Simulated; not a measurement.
# Si14Rb2, PBE: a self-consistent calculation at fixed positions

Program: an electronic-structure code (development build), plane waves with its own PAW datasets. The cell is a known structure type with other elements put in, then strained and with its atoms displaced. It was generated, and needn't be a real material.

## Input

Lengths are in Å, energies in eV and positions fractional. Keys for the starting density, mixing and convergence are left out.

```yaml
crystal:
  lattice:
    - [5.425628, 2.999348, -0.035295]
    - [5.539344, -3.196228, -0.059387]
    - [-1.684578, -3.099846, -9.304968]
  atoms:
    - { symbol: Si, position: [0.74387, 0.181632, 0.555008] }
    - { symbol: Si, position: [0.262458, 0.821252, 0.447699] }
    - { symbol: Si, position: [0.574923, 0.465322, 0.122595] }
    - { symbol: Si, position: [0.420141, 0.545902, 0.863524] }
    - { symbol: Si, position: [0.49607, 0.21525, 0.275831] }
    - { symbol: Si, position: [0.505109, 0.79014, 0.727135] }
    - { symbol: Si, position: [0.512719, 0.210479, 0.73169] }
    - { symbol: Si, position: [0.063576, 0.212739, 0.264852] }
    - { symbol: Si, position: [0.497592, 0.785082, 0.275539] }
    - { symbol: Si, position: [0.935604, 0.790054, 0.734738] }
    - { symbol: Rb, position: [0.11562, 0.191314, 0.917232] }
    - { symbol: Rb, position: [0.896475, 0.810779, 0.088063] }
    - { symbol: Si, position: [0.862186, 0.819719, 0.444284] }
    - { symbol: Si, position: [0.737476, 0.590127, 0.559699] }
    - { symbol: Si, position: [0.132731, 0.18268, 0.555233] }
    - { symbol: Si, position: [0.256337, 0.415281, 0.442153] }
kpoints:
  mp_grid: { grid: [4, 4, 2], shift: [0.5, 0.0, 0.0] }
magnetization:
  spin_polarized: false
scf:
  occupations: { method: fermi_dirac }
  lower_state_search: "off"
hamiltonian:
  pseudopotentials: { kind: paw }
  xc: pbe
basis:
  ecutwfc: 420
```

## Result

- Free energy: -15428.7471 eV per cell, -964.2967 eV per atom (its zero depends on the PAW datasets)
- Energy extrapolated to zero smearing: -15428.6033 eV per cell
- Valence electrons: 74
- k-points at the start of the run: 16
- Spin: not polarised

Electrons near each atom are the smooth valence density's integral over a sphere (radii in Å: Si 1.40, Rb 1.40). The spheres may overlap, only waves up to 11 Å⁻¹ are summed, and the values aren't ionic charges.

| Atom | Electrons |
|---|---|
| Si 1 | 3.59 |
| Si 2 | 3.60 |
| Si 3 | 3.32 |
| Si 4 | 3.42 |
| Si 5 | 3.32 |
| Si 6 | 3.38 |
| Si 7 | 3.30 |
| Si 8 | 3.29 |
| Si 9 | 3.30 |
| Si 10 | 3.32 |
| Rb 11 | 7.49 |
| Rb 12 | 7.49 |
| Si 13 | 3.64 |
| Si 14 | 3.61 |
| Si 15 | 3.64 |
| Si 16 | 3.56 |

Long-wave Fourier components of the smooth valence density, as its integral over the cell times exp(-iG·r), in electrons:

| h k l | d, Å | Re | Im |
|---|---|---|---|
| 0 0 1 | 9.307 | -3.76 | 0.10 |
| 1 1 0 | 5.395 | -2.14 | -0.04 |
| 0 1 0 | 5.359 | 3.46 | 0.18 |
| 1 0 -1 | 5.214 | 2.60 | 0.01 |
| 0 1 1 | 5.125 | 2.78 | -0.21 |
| 1 1 -1 | 5.070 | -2.47 | 0.12 |
| 1 0 0 | 4.967 | 2.90 | -0.20 |
| 0 0 2 | 4.654 | 2.69 | -0.03 |
| 1 1 1 | 4.348 | 2.81 | 0.15 |
| 0 1 -1 | 4.277 | -1.98 | -0.10 |
| 1 0 -2 | 4.221 | -1.73 | 0.22 |
| 0 1 2 | 3.940 | 5.34 | -0.36 |
| 1 1 -2 | 3.877 | -4.97 | 0.04 |
| 1 0 1 | 3.853 | 5.13 | -0.69 |

This state isn't known to be the ground state.
